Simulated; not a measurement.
# Ni4CeCl, PBE: a self-consistent calculation at fixed positions

Program: an electronic-structure code (development build), plane waves with its own PAW datasets. The cell is a known structure type with other elements put in, at an estimated volume. It was generated, and needn't be a real material.

## Input

Lengths are in Å, energies in eV and positions fractional. Keys for the starting density, mixing and convergence are left out.

```yaml
crystal:
  lattice:
    - [0.0, 3.606746, 3.606746]
    - [3.606746, 0.0, 3.606746]
    - [3.606746, 3.606746, 0.0]
  atoms:
    - { symbol: Ni, position: [0.62567, 0.62567, 0.62567] }
    - { symbol: Ni, position: [0.12299, 0.62567, 0.62567] }
    - { symbol: Ni, position: [0.62567, 0.62567, 0.12299] }
    - { symbol: Ni, position: [0.62567, 0.12299, 0.62567] }
    - { symbol: Ce, position: [0.25, 0.25, 0.25] }
    - { symbol: Cl, position: [0.0, 0.0, 0.0] }
kpoints:
  mp_grid: { grid: [4, 4, 4], shift: [0.0, 0.0, 0.0] }
magnetization:
  spin_polarized: false
scf:
  occupations: { method: fermi_dirac, width: 0.0581 }
  lower_state_search: "off"
hamiltonian:
  pseudopotentials: { kind: paw }
  xc: pbe
basis:
  ecutwfc: 420
```

## Result

- Free energy: -31015.3869 eV per cell, -5169.2311 eV per atom (its zero depends on the PAW datasets)
- Energy extrapolated to zero smearing: -31015.3581 eV per cell
- Valence electrons: 91
- k-points at the start of the run: 8
- Spin: not polarised

Electrons near each atom are the smooth valence density's integral over a sphere (radii in Å: Ni 1.38, Ce 1.40, Cl 1.28). The spheres may overlap, only waves up to 11 Å⁻¹ are summed, and the values aren't ionic charges.

| Atom | Electrons |
|---|---|
| Ni 1 | 17.59 |
| Ni 2 | 17.59 |
| Ni 3 | 17.59 |
| Ni 4 | 17.59 |
| Ce 5 | 9.34 |
| Cl 6 | 6.21 |

Long-wave Fourier components of the smooth valence density, as its integral over the cell times exp(-iG·r), in electrons:

| h k l | d, Å | Re | Im |
|---|---|---|---|
| 0 0 1 | 4.165 | -16.7 | 15.1 |
| 0 1 0 | 4.165 | -16.7 | 15.1 |
| 1 0 0 | 4.165 | -16.7 | 15.1 |
| 1 1 1 | 4.165 | -16.7 | -15.1 |
| 0 1 1 | 3.607 | -2.14 | 0.00 |
| 1 0 1 | 3.607 | -2.14 | 0.00 |
| 1 1 0 | 3.607 | -2.14 | 0.00 |
| 1 2 1 | 2.550 | 5.95 | 0.00 |
| 2 1 1 | 2.550 | 5.95 | 0.00 |
| 0 1 -1 | 2.550 | 5.95 | 0.00 |
| 1 0 -1 | 2.550 | 5.95 | 0.00 |
| 1 1 2 | 2.550 | 5.95 | 0.00 |
| 1 -1 0 | 2.550 | 5.95 | 0.00 |
| 0 1 2 | 2.175 | 17.7 | 17.8 |

This state isn't known to be the ground state.
